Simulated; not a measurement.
# CaSb2O6, BLYP: a self-consistent calculation at fixed positions

Program: an electronic-structure code (development build), plane waves with its own PAW datasets. The cell is a known structure type with other elements put in, at an estimated volume. It was generated, and needn't be a real material.

## Input

Lengths are in Å, energies in eV and positions fractional. Keys for the starting density, mixing and convergence are left out.

```yaml
crystal:
  lattice:
    - [2.597432, 4.498882, 0.0]
    - [-2.597432, 4.498882, 0.0]
    - [0.0, 0.0, 5.28699]
  atoms:
    - { symbol: Ca, position: [0.0, 0.0, 0.0] }
    - { symbol: Sb, position: [0.33333, 0.33334, 0.5] }
    - { symbol: Sb, position: [0.66667, 0.66666, 0.5] }
    - { symbol: O, position: [0.3798, 0.6202, 0.3035] }
    - { symbol: O, position: [0.0, 0.3798, 0.3035] }
    - { symbol: O, position: [0.6202, 0.0, 0.3035] }
    - { symbol: O, position: [0.0, 0.6202, 0.6965] }
    - { symbol: O, position: [0.6202, 0.3798, 0.6965] }
    - { symbol: O, position: [0.3798, 0.0, 0.6965] }
kpoints:
  mp_grid: { grid: [4, 4, 4], shift: [0.0, 0.0, 0.0] }
magnetization:
  spin_polarized: false
scf:
  occupations: { method: fermi_dirac, width: 0.0425 }
  lower_state_search: "off"
hamiltonian:
  pseudopotentials: { kind: paw }
  xc: blyp
basis:
  ecutwfc: 420
```

## Result

- Free energy: -18241.4103 eV per cell, -2026.8234 eV per atom (its zero depends on the PAW datasets)
- Energy extrapolated to zero smearing: -18241.4103 eV per cell
- Valence electrons: 76
- k-points at the start of the run: 13
- Spin: not polarised

Electrons near each atom are the smooth valence density's integral over a sphere (radii in Å: Ca 1.40, Sb 1.40, O 0.95). The spheres may overlap, only waves up to 11 Å⁻¹ are summed, and the values aren't ionic charges.

| Atom | Electrons |
|---|---|
| Ca 1 | 8.29 |
| Sb 2 | 14.47 |
| Sb 3 | 14.47 |
| O 4 | 5.86 |
| O 5 | 5.86 |
| O 6 | 5.86 |
| O 7 | 5.86 |
| O 8 | 5.86 |
| O 9 | 5.86 |

Long-wave Fourier components of the smooth valence density, as its integral over the cell times exp(-iG·r), in electrons:

| h k l | d, Å | Re | Im |
|---|---|---|---|
| 0 0 1 | 5.287 | -27.1 | 0.00 |
| 1 0 0 | 4.499 | -8.81 | 0.00 |
| 1 1 0 | 4.499 | -8.81 | 0.00 |
| 0 1 0 | 4.499 | -8.81 | 0.00 |
| 1 0 1 | 3.426 | 17.2 | 0.00 |
| 1 0 -1 | 3.426 | 17.2 | 0.00 |
| 1 1 1 | 3.426 | 17.2 | 0.00 |
| 1 1 -1 | 3.426 | 17.2 | 0.00 |
| 0 1 1 | 3.426 | 17.2 | 0.00 |
| 0 1 -1 | 3.426 | 17.2 | 0.00 |
| 0 0 2 | 2.643 | 1.42 | 0.00 |
| 2 1 0 | 2.597 | 8.95 | 0.00 |
| 1 2 0 | 2.597 | 8.95 | 0.00 |
| 1 -1 0 | 2.597 | 8.95 | 0.00 |

This state isn't known to be the ground state.
